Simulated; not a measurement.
# Co2B2Zn, PBEsol: a self-consistent calculation at fixed positions

Program: an electronic-structure code (development build), plane waves with its own PAW datasets. The cell is a known structure type with other elements put in, then strained and with its atoms displaced. It was generated, and needn't be a real material.

## Input

Lengths are in Å, energies in eV and positions fractional. Keys for the starting density, mixing and convergence are left out.

```yaml
crystal:
  lattice:
    - [-0.00718, 2.853713, 0.006081]
    - [2.852202, -0.00718, 0.002081]
    - [1.418079, 1.410316, -6.045101]
  atoms:
    - { symbol: Co, position: [0.364896, 0.366256, 0.265384] }
    - { symbol: Co, position: [0.604153, 0.627103, 0.752251] }
    - { symbol: B, position: [0.739275, 0.251488, 0.489266] }
    - { symbol: B, position: [0.23237, 0.737737, 0.529748] }
    - { symbol: Zn, position: [0.004587, 0.003544, 0.999632] }
kpoints:
  mp_grid: { grid: [6, 6, 3], shift: [0.5, 0.0, 0.5] }
magnetization:
  spin_polarized: false
scf:
  occupations: { method: cold, width: 0.0514 }
  lower_state_search: "off"
hamiltonian:
  pseudopotentials: { kind: paw }
  xc: pbesol
basis:
  ecutwfc: 420
```

## Result

- Free energy: -13772.6968 eV per cell, -2754.5394 eV per atom (its zero depends on the PAW datasets)
- Energy extrapolated to zero smearing: -13772.6970 eV per cell
- Valence electrons: 52
- k-points at the start of the run: 54
- Spin: not polarised

Electrons near each atom are the smooth valence density's integral over a sphere (radii in Å: Co 1.39, B 1.15, Zn 1.40). The spheres may overlap, only waves up to 11 Å⁻¹ are summed, and the values aren't ionic charges.

| Atom | Electrons |
|---|---|
| Co 1 | 17.23 |
| Co 2 | 17.31 |
| B 3 | 3.14 |
| B 4 | 3.14 |
| Zn 5 | 11.56 |

Long-wave Fourier components of the smooth valence density, as its integral over the cell times exp(-iG·r), in electrons:

| h k l | d, Å | Re | Im |
|---|---|---|---|
| 0 0 1 | 6.049 | 4.63 | 0.39 |
| 0 0 2 | 3.025 | -14.0 | 2.53 |
| 1 0 0 | 2.780 | -9.44 | -1.94 |
| 0 1 0 | 2.777 | -8.52 | -0.53 |
| 0 1 1 | 2.775 | -9.09 | 0.43 |
| 1 0 1 | 2.775 | -7.37 | -0.88 |
| 1 0 -1 | 2.334 | 22.1 | 2.09 |
| 0 1 -1 | 2.330 | 23.8 | 1.10 |
| 0 1 2 | 2.327 | 23.4 | -1.60 |
| 1 0 2 | 2.325 | 23.6 | -0.40 |
| 1 -1 0 | 2.022 | 24.5 | 1.37 |
| 0 0 3 | 2.016 | 8.23 | -0.24 |
| 1 1 1 | 2.012 | 24.5 | 0.83 |
| 1 -1 -1 | 1.919 | 7.35 | 0.10 |

This state isn't known to be the ground state.
